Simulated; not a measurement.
# Au24Ge8Sr8, a composed functional: a self-consistent calculation at fixed positions

Program: an electronic-structure code (development build), plane waves with its own PAW datasets. The cell is a slab in vacuum. It was generated, and needn't be a real material.

## Input

Lengths are in Å, energies in eV and positions fractional. Keys for the starting density, mixing and convergence are left out.

```yaml
crystal:
  lattice:
    - [5.476213, 0.0, 0.0]
    - [0.257247, -6.16312, 0.0]
    - [0.0, 0.0, 40.29339245]
  atoms:
    - { symbol: Au, position: [0.519573, 0.998608, 0.21494391] }
    - { symbol: Au, position: [0.487625, 0.017862, 0.36980607] }
    - { symbol: Au, position: [0.481596, 0.013011, 0.51790371] }
    - { symbol: Au, position: [0.46651, 0.037485, 0.67082339] }
    - { symbol: Au, position: [0.487488, 0.021999, 0.29393178] }
    - { symbol: Au, position: [0.480092, 0.001205, 0.44499357] }
    - { symbol: Au, position: [0.469806, 0.03031, 0.59363759] }
    - { symbol: Au, position: [0.47921, 0.019825, 0.75123167] }
    - { symbol: Au, position: [0.494742, 0.518183, 0.29088301] }
    - { symbol: Au, position: [0.461984, 0.528334, 0.44335622] }
    - { symbol: Au, position: [0.474655, 0.534115, 0.59794384] }
    - { symbol: Au, position: [0.461403, 0.563075, 0.74971854] }
    - { symbol: Au, position: [0.489509, 0.495339, 0.2109527] }
    - { symbol: Au, position: [0.484659, 0.52666, 0.36871781] }
    - { symbol: Au, position: [0.467368, 0.539946, 0.51808194] }
    - { symbol: Au, position: [0.463317, 0.523958, 0.67117624] }
    - { symbol: Au, position: [0.192001, 0.249855, 0.33265744] }
    - { symbol: Au, position: [0.126382, 0.282231, 0.47878019] }
    - { symbol: Au, position: [0.146154, 0.261006, 0.63536431] }
    - { symbol: Au, position: [0.14984, 0.295022, 0.7890473] }
    - { symbol: Au, position: [0.80444, 0.764538, 0.25507559] }
    - { symbol: Au, position: [0.82237, 0.763206, 0.40411747] }
    - { symbol: Au, position: [0.795029, 0.773627, 0.55952782] }
    - { symbol: Au, position: [0.768749, 0.797009, 0.71631988] }
    - { symbol: Ge, position: [0.71391, 0.265215, 0.32924863] }
    - { symbol: Ge, position: [0.713979, 0.279532, 0.481522] }
    - { symbol: Ge, position: [0.683628, 0.284103, 0.63520769] }
    - { symbol: Ge, position: [0.687036, 0.280351, 0.78598954] }
    - { symbol: Ge, position: [0.279885, 0.770296, 0.25503598] }
    - { symbol: Ge, position: [0.267753, 0.792953, 0.40655594] }
    - { symbol: Ge, position: [0.240514, 0.77556, 0.5607025] }
    - { symbol: Ge, position: [0.257986, 0.812379, 0.7131829] }
    - { symbol: Sr, position: [0.012366, 0.242967, 0.25136613] }
    - { symbol: Sr, position: [0.002506, 0.271841, 0.40792775] }
    - { symbol: Sr, position: [0.971025, 0.285957, 0.55632514] }
    - { symbol: Sr, position: [0.940622, 0.30628, 0.7138166] }
    - { symbol: Sr, position: [0.970207, 0.744981, 0.3257363] }
    - { symbol: Sr, position: [0.998339, 0.776376, 0.48044544] }
    - { symbol: Sr, position: [0.96986, 0.792893, 0.63607992] }
    - { symbol: Sr, position: [0.956727, 0.804699, 0.78795633] }
kpoints:
  mp_grid: { grid: [4, 3, 1], shift: [0.0, 0.5, 0.0] }
magnetization:
  spin_polarized: false
scf:
  occupations: { method: fermi_dirac, width: 0.0125 }
  lower_state_search: "off"
hamiltonian:
  pseudopotentials: { kind: paw }
  xc:
    exchange: { pbe: { weight: 1.0, kappa: 0.977, mu: 0.2052 } }
    correlation: pbe
efield:
  axis: 3
  dipole_correction: true
basis:
  ecutwfc: 420
```

## Result

- Free energy: -377773.8069 eV per cell, -9444.3452 eV per atom (its zero depends on the PAW datasets)
- Energy extrapolated to zero smearing: -377773.8018 eV per cell
- Valence electrons: 648
- k-points at the start of the run: 7
- Spin: not polarised

Electrons near each atom are the smooth valence density's integral over a sphere (radii in Å: Au 1.40, Ge 1.40, Sr 1.40). The spheres may overlap, only waves up to 11 Å⁻¹ are summed, and the values aren't ionic charges.

| Atom | Electrons |
|---|---|
| Au 1 | 17.81 |
| Au 2 | 18.06 |
| Au 3 | 17.92 |
| Au 4 | 18.04 |
| Au 5 | 18.06 |
| Au 6 | 18.00 |
| Au 7 | 17.99 |
| Au 8 | 18.15 |
| Au 9 | 18.02 |
| Au 10 | 18.00 |
| Au 11 | 18.01 |
| Au 12 | 18.05 |
| Au 13 | 17.70 |
| Au 14 | 17.97 |
| Au 15 | 17.95 |
| Au 16 | 17.97 |
| Au 17 | 18.04 |
| Au 18 | 18.07 |
| Au 19 | 18.03 |
| Au 20 | 17.85 |
| Au 21 | 17.99 |
| Au 22 | 18.00 |
| Au 23 | 18.01 |
| Au 24 | 18.08 |
| Ge 25 | 13.30 |
| Ge 26 | 13.44 |
| Ge 27 | 13.49 |
| Ge 28 | 13.05 |
| Ge 29 | 13.24 |
| Ge 30 | 13.62 |
| Ge 31 | 13.38 |
| Ge 32 | 13.42 |
| Sr 33 | 7.99 |
| Sr 34 | 8.08 |
| Sr 35 | 8.02 |
| Sr 36 | 8.03 |
| Sr 37 | 8.06 |
| Sr 38 | 8.06 |
| Sr 39 | 8.03 |
| Sr 40 | 8.01 |

Long-wave Fourier components of the smooth valence density, as its integral over the cell times exp(-iG·r), in electrons:

| h k l | d, Å | Re | Im |
|---|---|---|---|
| 0 0 1 | 40.293 | -317 | 4.36 |
| 0 0 2 | 20.147 | -106 | 7.41 |
| 0 0 3 | 13.431 | 52.9 | -8.76 |
| 0 0 4 | 10.073 | 79.9 | -4.04 |
| 0 0 5 | 8.059 | 17.0 | 0.40 |
| 0 0 6 | 6.716 | -49.7 | 13.2 |
| 0 1 0 | 6.163 | 6.54 | 7.95 |
| 0 1 1 | 6.092 | 14.4 | -8.09 |
| 0 1 -1 | 6.092 | -21.9 | -6.51 |
| 0 1 2 | 5.894 | 6.93 | -5.05 |
| 0 1 -2 | 5.894 | -16.4 | -1.14 |
| 0 0 7 | 5.756 | -36.7 | -8.59 |
| 0 1 3 | 5.601 | -2.46 | 1.14 |
| 0 1 -3 | 5.601 | 16.1 | 1.20 |

This state isn't known to be the ground state.
